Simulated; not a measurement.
# Sr4ZnN4, PBE: a self-consistent calculation at fixed positions

Program: an electronic-structure code (development build), plane waves with its own PAW datasets. The cell is a crystal's, with a point defect. It was generated, and needn't be a real material.

## Input

Lengths are in Å, energies in eV and positions fractional. Keys for the starting density, mixing and convergence are left out.

```yaml
crystal:
  lattice:
    - [-0.010709, 7.702693, -0.01864]
    - [3.852594, -0.005355, 0.002363]
    - [1.919657, 1.938625, -6.477961]
  atoms:
    - { symbol: Sr, position: [0.173883, 0.308294, 0.315998] }
    - { symbol: Sr, position: [0.666862, 0.344272, 0.311033] }
    - { symbol: Sr, position: [0.329507, 0.688017, 0.660053] }
    - { symbol: Sr, position: [0.812754, 0.665836, 0.693326] }
    - { symbol: Zn, position: [0.997267, 0.972513, 0.008249] }
    - { symbol: "N", position: [0.072334, 0.113878, 0.699784] }
    - { symbol: "N", position: [0.568746, 0.09274, 0.725601] }
    - { symbol: "N", position: [0.42905, 0.880947, 0.295401] }
    - { symbol: "N", position: [0.91671, 0.824291, 0.327276] }
kpoints:
  mp_grid: { grid: [3, 5, 3], shift: [0.0, 0.0, 0.5] }
magnetization:
  spin_polarized: false
scf:
  occupations: { method: fermi_dirac }
  lower_state_search: "off"
hamiltonian:
  pseudopotentials: { kind: paw }
  xc: pbe
basis:
  ecutwfc: 420
```

## Result

- Free energy: -19032.7473 eV per cell, -2114.7497 eV per atom (its zero depends on the PAW datasets)
- Energy extrapolated to zero smearing: -19032.5864 eV per cell
- Valence electrons: 72
- k-points at the start of the run: 23
- Spin: not polarised

Electrons near each atom are the smooth valence density's integral over a sphere (radii in Å: Sr 1.40, Zn 1.40, N 1.02). The spheres may overlap, only waves up to 11 Å⁻¹ are summed, and the values aren't ionic charges.

| Atom | Electrons |
|---|---|
| Sr 1 | 8.11 |
| Sr 2 | 8.10 |
| Sr 3 | 8.18 |
| Sr 4 | 8.16 |
| Zn 5 | 11.39 |
| N 6 | 4.65 |
| N 7 | 4.49 |
| N 8 | 4.57 |
| N 9 | 4.65 |

Long-wave Fourier components of the smooth valence density, as its integral over the cell times exp(-iG·r), in electrons:

| h k l | d, Å | Re | Im |
|---|---|---|---|
| 1 0 0 | 7.373 | 9.68 | 0.62 |
| 0 0 1 | 6.474 | -8.55 | -0.59 |
| 1 0 1 | 5.761 | 9.27 | 1.10 |
| 1 0 -1 | 4.289 | 9.96 | 1.43 |
| 2 0 1 | 3.696 | 7.43 | -1.52 |
| 0 1 0 | 3.694 | 10.1 | 3.30 |
| 0 1 1 | 3.691 | 2.44 | 1.23 |
| 2 0 0 | 3.687 | 5.71 | 0.02 |
| 1 -1 0 | 3.421 | 9.32 | -2.84 |
| 1 1 1 | 3.412 | 8.71 | 2.45 |
| 1 0 2 | 3.341 | 8.13 | -1.66 |
| 0 0 2 | 3.237 | -16.6 | 0.32 |
| 1 -1 -1 | 3.200 | 9.10 | -0.61 |
| 1 1 0 | 3.196 | 6.44 | -0.53 |

This state isn't known to be the ground state.
